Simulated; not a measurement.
# ScSb, PBE: a self-consistent calculation at fixed positions

Program: an electronic-structure code (development build), plane waves with its own PAW datasets. The cell matches entry 1539490 of the Crystallography Open Database, at 1.025 times its volume per atom.

## Input

Lengths are in Å, energies in eV and positions fractional. Keys for the starting density, mixing and convergence are left out.

```yaml
crystal:
  lattice:
    - [0.0, 2.94313279, 2.94313279]
    - [2.94313279, 0.0, 2.94313279]
    - [2.94313279, 2.94313279, 0.0]
  atoms:
    - { symbol: Sc, position: [0.5, 0.5, 0.5] }
    - { symbol: Sb, position: [0.0, 0.0, 0.0] }
kpoints:
  mp_grid: { grid: [5, 5, 5], shift: [0.0, 0.0, 0.0] }
magnetization:
  spin_polarized: false
scf:
  occupations: { method: gaussian, width: 0.0438 }
  lower_state_search: "off"
hamiltonian:
  pseudopotentials: { kind: paw }
  xc: pbe
basis:
  ecutwfc: 420
```

## Result

- Free energy: -8622.1796 eV per cell, -4311.0898 eV per atom (its zero depends on the PAW datasets)
- Energy extrapolated to zero smearing: -8622.1785 eV per cell
- Valence electrons: 26
- k-points at the start of the run: 10
- Spin: not polarised

Electrons near each atom are the smooth valence density's integral over a sphere (radii in Å: Sc 1.40, Sb 1.40). The spheres may overlap, only waves up to 11 Å⁻¹ are summed, and the values aren't ionic charges.

| Atom | Electrons |
|---|---|
| Sc 1 | 9.47 |
| Sb 2 | 13.30 |

Long-wave Fourier components of the smooth valence density, as its integral over the cell times exp(-iG·r), in electrons:

| h k l | d, Å | Re | Im |
|---|---|---|---|
| 0 0 1 | 3.398 | 2.92 | 0.00 |
| 0 1 0 | 3.398 | 2.92 | 0.00 |
| 1 0 0 | 3.398 | 2.92 | 0.00 |
| 1 1 1 | 3.398 | 2.92 | 0.00 |
| 0 1 1 | 2.943 | 14.9 | 0.00 |
| 1 0 1 | 2.943 | 14.9 | 0.00 |
| 1 1 0 | 2.943 | 14.9 | 0.00 |
| 0 1 -1 | 2.081 | 10.4 | 0.00 |
| 1 0 -1 | 2.081 | 10.4 | 0.00 |
| 1 1 2 | 2.081 | 10.4 | 0.00 |
| 1 -1 0 | 2.081 | 10.4 | 0.00 |
| 1 2 1 | 2.081 | 10.4 | 0.00 |
| 2 1 1 | 2.081 | 10.4 | 0.00 |
| 0 1 2 | 1.775 | 1.54 | 0.00 |

This state isn't known to be the ground state.
